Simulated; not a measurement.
# B3Si2Y2, r2SCAN: a self-consistent calculation at fixed positions

Program: an electronic-structure code (development build), plane waves with its own PAW datasets. The cell is a known structure type with other elements put in, then strained and with its atoms displaced. It was generated, and needn't be a real material.

## Input

Lengths are in Å, energies in eV and positions fractional. Keys for the starting density, mixing and convergence are left out.

```yaml
crystal:
  lattice:
    - [3.784428, -0.054161, 0.015294]
    - [2.00169, -7.608756, -0.044697]
    - [-0.016309, -0.027615, -3.939079]
  atoms:
    - { symbol: B, position: [0.987439, 0.006519, 0.998901] }
    - { symbol: Si, position: [0.106544, 0.792657, 0.001609] }
    - { symbol: Si, position: [0.889086, 0.209902, 0.992929] }
    - { symbol: B, position: [0.211935, 0.556358, 0.00623] }
    - { symbol: B, position: [0.770182, 0.438347, 0.984702] }
    - { symbol: "Y", position: [0.368669, 0.264337, 0.498454] }
    - { symbol: "Y", position: [0.627989, 0.72129, 0.503951] }
kpoints:
  mp_grid: { grid: [5, 3, 5], shift: [0.5, 0.5, 0.5] }
magnetization:
  spin_polarized: false
scf:
  occupations: { method: cold, width: 0.2273 }
  lower_state_search: "off"
hamiltonian:
  pseudopotentials: { kind: paw }
  xc: r2scan
basis:
  ecutwfc: 500
```

## Result

- Free energy: -9462.6535 eV per cell, -1351.8076 eV per atom (its zero depends on the PAW datasets)
- Energy extrapolated to zero smearing: -9462.6561 eV per cell
- Valence electrons: 39
- k-points at the start of the run: 38
- Spin: not polarised

Electrons near each atom are the smooth valence density's integral over a sphere (radii in Å: B 1.15, Si 1.40, Y 1.40). The spheres may overlap, only waves up to 11 Å⁻¹ are summed, and the values aren't ionic charges.

| Atom | Electrons |
|---|---|
| B 1 | 3.51 |
| Si 2 | 4.53 |
| Si 3 | 4.77 |
| B 4 | 2.81 |
| B 5 | 2.90 |
| Y 6 | 8.93 |
| Y 7 | 8.93 |

Long-wave Fourier components of the smooth valence density, as its integral over the cell times exp(-iG·r), in electrons:

| h k l | d, Å | Re | Im |
|---|---|---|---|
| 0 1 0 | 7.579 | -3.15 | -0.32 |
| 0 0 1 | 3.939 | -3.65 | 0.30 |
| 0 2 0 | 3.789 | -11.3 | -1.19 |
| 1 1 0 | 3.696 | -2.42 | -0.33 |
| 1 0 0 | 3.646 | -3.33 | 0.16 |
| 0 1 1 | 3.515 | 1.27 | -0.16 |
| 0 1 -1 | 3.475 | 1.33 | 0.02 |
| 1 2 0 | 3.071 | 8.32 | 0.78 |
| 1 -1 0 | 2.987 | 7.56 | -0.19 |
| 0 2 1 | 2.750 | 10.5 | 0.75 |
| 0 2 -1 | 2.712 | 10.4 | 0.81 |
| 1 1 -1 | 2.702 | 8.34 | 0.35 |
| 1 0 -1 | 2.691 | 9.37 | 0.24 |
| 1 1 1 | 2.689 | 8.88 | 0.39 |

This state isn't known to be the ground state.
